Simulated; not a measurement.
# V2K2Tb6, BLYP: a self-consistent calculation at fixed positions

Program: an electronic-structure code (development build), plane waves with its own PAW datasets. The cell is disordered. It was generated, and needn't be a real material.

## Input

Lengths are in Å, energies in eV and positions fractional. Keys for the starting density, mixing and convergence are left out.

```yaml
crystal:
  lattice:
    - [6.006852, -2.421856, 1.24275]
    - [0.209087, 5.808704, 0.869614]
    - [0.654124, 0.033345, 7.955144]
  atoms:
    - { symbol: V, position: [0.246565, 0.66384, 0.12967] }
    - { symbol: V, position: [0.174523, 0.211274, 0.904438] }
    - { symbol: K, position: [0.69288, 0.042808, 0.999444] }
    - { symbol: K, position: [0.928789, 0.446857, 0.612476] }
    - { symbol: Tb, position: [0.361634, 0.906394, 0.383811] }
    - { symbol: Tb, position: [0.830058, 0.292421, 0.282828] }
    - { symbol: Tb, position: [0.403458, 0.414079, 0.425257] }
    - { symbol: Tb, position: [0.98827, 0.957269, 0.666972] }
    - { symbol: Tb, position: [0.401646, 0.900447, 0.756859] }
    - { symbol: Tb, position: [0.582928, 0.518129, 0.928936] }
kpoints:
  mp_grid: { grid: [3, 4, 3], shift: [0.5, 0.5, 0.0] }
magnetization:
  spin_polarized: false
scf:
  occupations: { method: fermi_dirac, width: 0.0638 }
  lower_state_search: "off"
hamiltonian:
  pseudopotentials: { kind: paw }
  xc: blyp
basis:
  ecutwfc: 420
```

## Result

- Free energy: -68675.3588 eV per cell, -6867.5359 eV per atom (its zero depends on the PAW datasets)
- Energy extrapolated to zero smearing: -68674.8335 eV per cell
- Valence electrons: 158
- k-points at the start of the run: 18
- Spin: not polarised

Electrons near each atom are the smooth valence density's integral over a sphere (radii in Å: V 1.40, K 1.40, Tb 1.40). The spheres may overlap, only waves up to 11 Å⁻¹ are summed, and the values aren't ionic charges.

| Atom | Electrons |
|---|---|
| V 1 | 12.08 |
| V 2 | 11.90 |
| K 3 | 8.17 |
| K 4 | 8.10 |
| Tb 5 | 17.25 |
| Tb 6 | 17.04 |
| Tb 7 | 17.07 |
| Tb 8 | 17.21 |
| Tb 9 | 17.09 |
| Tb 10 | 17.10 |

Long-wave Fourier components of the smooth valence density, as its integral over the cell times exp(-iG·r), in electrons:

| h k l | d, Å | Re | Im |
|---|---|---|---|
| 0 0 1 | 7.453 | -4.01 | 6.68 |
| 1 0 0 | 5.941 | -17.8 | -19.3 |
| 1 0 1 | 5.627 | -4.68 | 16.3 |
| 0 1 0 | 5.418 | 4.98 | -4.83 |
| 0 1 1 | 5.032 | -19.3 | 23.0 |
| 1 -1 0 | 4.997 | -10.3 | 4.11 |
| 1 -1 1 | 4.231 | 16.5 | 36.9 |
| 1 -1 -1 | 4.074 | -0.82 | -18.8 |
| 1 0 -1 | 4.046 | -6.83 | 1.51 |
| 0 1 -1 | 3.933 | 3.08 | -18.3 |
| 1 0 2 | 3.758 | -7.54 | -39.8 |
| 0 0 2 | 3.727 | -5.01 | 23.3 |
| 1 1 1 | 3.641 | 9.48 | -13.9 |
| 0 1 2 | 3.515 | -2.49 | -12.9 |

This state isn't known to be the ground state.
